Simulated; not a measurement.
# Hf2Br8, r2SCAN: a self-consistent calculation at fixed positions

Program: an electronic-structure code (development build), plane waves with its own PAW datasets. The cell is disordered. It was generated, and needn't be a real material.

## Input

Lengths are in Å, energies in eV and positions fractional. Keys for the starting density, mixing and convergence are left out.

```yaml
crystal:
  lattice:
    - [6.319573, -1.069182, -0.254626]
    - [-0.117145, 7.493765, 0.997475]
    - [0.034907, -0.571537, 6.952518]
  atoms:
    - { symbol: Hf, position: [0.798346, 0.486218, 0.429791] }
    - { symbol: Hf, position: [0.008573, 0.217599, 0.047758] }
    - { symbol: Br, position: [0.230874, 0.589044, 0.734691] }
    - { symbol: Br, position: [0.339261, 0.913021, 0.980875] }
    - { symbol: Br, position: [0.317225, 0.56879, 0.262789] }
    - { symbol: Br, position: [0.66087, 0.083745, 0.683163] }
    - { symbol: Br, position: [0.241241, 0.214232, 0.609796] }
    - { symbol: Br, position: [0.133901, 0.891654, 0.370564] }
    - { symbol: Br, position: [0.661451, 0.899616, 0.308269] }
    - { symbol: Br, position: [0.682671, 0.585473, 0.891702] }
kpoints:
  mp_grid: { grid: [3, 3, 3], shift: [0.0, 0.0, 0.0] }
magnetization:
  spin_polarized: false
scf:
  occupations: { method: gaussian, width: 0.1378 }
  lower_state_search: "off"
hamiltonian:
  pseudopotentials: { kind: paw }
  xc: r2scan
basis:
  ecutwfc: 500
```

## Result

- Free energy: -53805.0601 eV per cell, -5380.5060 eV per atom (its zero depends on the PAW datasets)
- Energy extrapolated to zero smearing: -53805.0225 eV per cell
- Valence electrons: 108
- k-points at the start of the run: 14
- Spin: not polarised

Electrons near each atom are the smooth valence density's integral over a sphere (radii in Å: Hf 1.40, Br 1.40). The spheres may overlap, only waves up to 11 Å⁻¹ are summed, and the values aren't ionic charges.

| Atom | Electrons |
|---|---|
| Hf 1 | 23.23 |
| Hf 2 | 23.22 |
| Br 3 | 5.90 |
| Br 4 | 5.92 |
| Br 5 | 5.96 |
| Br 6 | 5.92 |
| Br 7 | 5.93 |
| Br 8 | 5.94 |
| Br 9 | 5.96 |
| Br 10 | 5.95 |

Long-wave Fourier components of the smooth valence density, as its integral over the cell times exp(-iG·r), in electrons:

| h k l | d, Å | Re | Im |
|---|---|---|---|
| 0 1 0 | 7.421 | -13.3 | -14.7 |
| 0 0 1 | 6.967 | -2.49 | -13.0 |
| 1 0 0 | 6.302 | 20.8 | 9.91 |
| 1 -1 0 | 5.313 | -5.36 | 6.46 |
| 0 1 1 | 5.203 | 19.5 | -8.62 |
| 0 1 -1 | 4.964 | 17.3 | -16.5 |
| 1 0 -1 | 4.702 | 2.88 | -5.81 |
| 1 0 1 | 4.646 | 16.7 | -26.0 |
| 1 1 0 | 4.418 | -0.84 | -38.3 |
| 1 -1 -1 | 4.317 | 8.68 | 32.5 |
| 1 -1 1 | 4.138 | 9.32 | 31.6 |
| 1 1 1 | 3.764 | -6.50 | -12.3 |
| 0 2 0 | 3.711 | 9.57 | -8.16 |
| 1 1 -1 | 3.698 | 21.0 | -6.89 |

This state isn't known to be the ground state.
